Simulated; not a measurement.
# Al4Cu2Ni2, PBE: a self-consistent calculation at fixed positions

Program: an electronic-structure code (development build), plane waves with its own PAW datasets. The cell is a known structure type with other elements put in, then strained and with its atoms displaced. It was generated, and needn't be a real material.

## Input

Lengths are in Å, energies in eV and positions fractional. Keys for the starting density, mixing and convergence are left out.

```yaml
crystal:
  lattice:
    - [4.022888, -0.016108, 0.017874]
    - [2.030043, -4.558042, -0.009782]
    - [-0.031739, -0.028787, -7.050779]
  atoms:
    - { symbol: Al, position: [0.335894, 0.337364, 0.919283] }
    - { symbol: Al, position: [0.570932, 0.77128, 0.424146] }
    - { symbol: Al, position: [0.628842, 0.746621, 0.052064] }
    - { symbol: Al, position: [0.385782, 0.263456, 0.541108] }
    - { symbol: Cu, position: [0.788819, 0.424784, 0.759578] }
    - { symbol: Cu, position: [0.137552, 0.600484, 0.236194] }
    - { symbol: Ni, position: [0.029341, 0.908903, 0.75807] }
    - { symbol: Ni, position: [0.990993, 0.084937, 0.23849] }
kpoints:
  mp_grid: { grid: [5, 4, 3], shift: [0.5, 0.5, 0.5] }
magnetization:
  spin_polarized: false
scf:
  occupations: { method: fermi_dirac }
  lower_state_search: "off"
hamiltonian:
  pseudopotentials: { kind: paw }
  xc: pbe
basis:
  ecutwfc: 420
```

## Result

- Free energy: -27078.4483 eV per cell, -3384.8060 eV per atom (its zero depends on the PAW datasets)
- Energy extrapolated to zero smearing: -27078.3775 eV per cell
- Valence electrons: 86
- k-points at the start of the run: 30
- Spin: not polarised

Electrons near each atom are the smooth valence density's integral over a sphere (radii in Å: Al 1.40, Cu 1.40, Ni 1.38). The spheres may overlap, only waves up to 11 Å⁻¹ are summed, and the values aren't ionic charges.

| Atom | Electrons |
|---|---|
| Al 1 | 2.21 |
| Al 2 | 2.15 |
| Al 3 | 2.17 |
| Al 4 | 2.06 |
| Cu 5 | 18.80 |
| Cu 6 | 18.86 |
| Ni 7 | 17.25 |
| Ni 8 | 17.37 |

Long-wave Fourier components of the smooth valence density, as its integral over the cell times exp(-iG·r), in electrons:

| h k l | d, Å | Re | Im |
|---|---|---|---|
| 0 0 1 | 7.050 | 4.66 | -0.03 |
| 0 1 0 | 4.550 | -2.21 | 3.00 |
| 0 1 1 | 3.837 | 1.51 | -1.48 |
| 0 1 -1 | 3.809 | -3.52 | 2.56 |
| 1 1 0 | 3.690 | 27.0 | -0.70 |
| 1 0 0 | 3.668 | 40.7 | 1.07 |
| 0 0 2 | 3.525 | -57.3 | -0.90 |
| 1 1 -1 | 3.276 | -15.3 | -4.94 |
| 1 0 -1 | 3.269 | 25.2 | 6.17 |
| 1 1 1 | 3.263 | 18.7 | 5.46 |
| 1 0 1 | 3.239 | -18.8 | -6.23 |
| 0 1 2 | 2.798 | 1.90 | -2.46 |
| 0 1 -2 | 2.776 | 0.77 | -2.14 |
| 1 0 -2 | 2.557 | -33.6 | 0.41 |

This state isn't known to be the ground state.
